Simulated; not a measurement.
# F6PdRe, PBEsol: a self-consistent calculation at fixed positions

Program: an electronic-structure code (development build), plane waves with its own PAW datasets. The cell is a known structure type with other elements put in, then strained and with its atoms displaced. It was generated, and needn't be a real material.

## Input

Lengths are in Å, energies in eV and positions fractional. Keys for the starting density, mixing and convergence are left out.

```yaml
crystal:
  lattice:
    - [4.612979, 0.003704, 0.001022]
    - [-0.518601, 4.579969, 0.001413]
    - [-0.521744, -0.583708, 4.547867]
  atoms:
    - { symbol: F, position: [0.079094, 0.80389, 0.699908] }
    - { symbol: F, position: [0.707466, 0.073323, 0.802989] }
    - { symbol: F, position: [0.812299, 0.70277, 0.077004] }
    - { symbol: F, position: [0.924413, 0.194107, 0.296379] }
    - { symbol: F, position: [0.290545, 0.915787, 0.194449] }
    - { symbol: F, position: [0.193751, 0.295346, 0.925799] }
    - { symbol: Pd, position: [0.500122, 0.502524, 0.50499] }
    - { symbol: Re, position: [0.000989, 0.008076, 0.998915] }
kpoints:
  mp_grid: { grid: [4, 4, 4], shift: [0.0, 0.5, 0.0] }
magnetization:
  spin_polarized: false
scf:
  occupations: { method: fermi_dirac }
  lower_state_search: "off"
hamiltonian:
  pseudopotentials: { kind: paw }
  xc: pbesol
basis:
  ecutwfc: 420
```

## Result

- Free energy: -22434.1418 eV per cell, -2804.2677 eV per atom (its zero depends on the PAW datasets)
- Energy extrapolated to zero smearing: -22434.0518 eV per cell
- Valence electrons: 75
- k-points at the start of the run: 32
- Spin: not polarised

Electrons near each atom are the smooth valence density's integral over a sphere (radii in Å: F 0.96, Pd 1.40, Re 1.40). The spheres may overlap, only waves up to 11 Å⁻¹ are summed, and the values aren't ionic charges.

| Atom | Electrons |
|---|---|
| F 1 | 6.94 |
| F 2 | 7.02 |
| F 3 | 6.95 |
| F 4 | 7.00 |
| F 5 | 6.98 |
| F 6 | 7.04 |
| Pd 7 | 16.99 |
| Re 8 | 19.71 |

Long-wave Fourier components of the smooth valence density, as its integral over the cell times exp(-iG·r), in electrons:

| h k l | d, Å | Re | Im |
|---|---|---|---|
| 0 0 1 | 4.548 | 7.68 | 0.41 |
| 1 0 0 | 4.547 | 8.51 | -0.28 |
| 0 1 0 | 4.543 | 7.74 | 0.13 |
| 1 0 -1 | 3.442 | 22.2 | 0.47 |
| 0 1 -1 | 3.440 | 21.5 | -0.50 |
| 1 -1 0 | 3.438 | 21.6 | 0.56 |
| 1 0 1 | 3.029 | 19.2 | -0.73 |
| 1 1 0 | 3.029 | 19.7 | -0.45 |
| 0 1 1 | 3.028 | 19.1 | -0.75 |
| 1 1 -1 | 2.744 | 1.49 | -0.36 |
| 1 -1 -1 | 2.743 | 1.91 | -0.29 |
| 1 -1 1 | 2.742 | 1.47 | 0.54 |
| 1 1 1 | 2.345 | -26.8 | -0.12 |
| 0 0 2 | 2.274 | 5.60 | -0.87 |

This state isn't known to be the ground state.
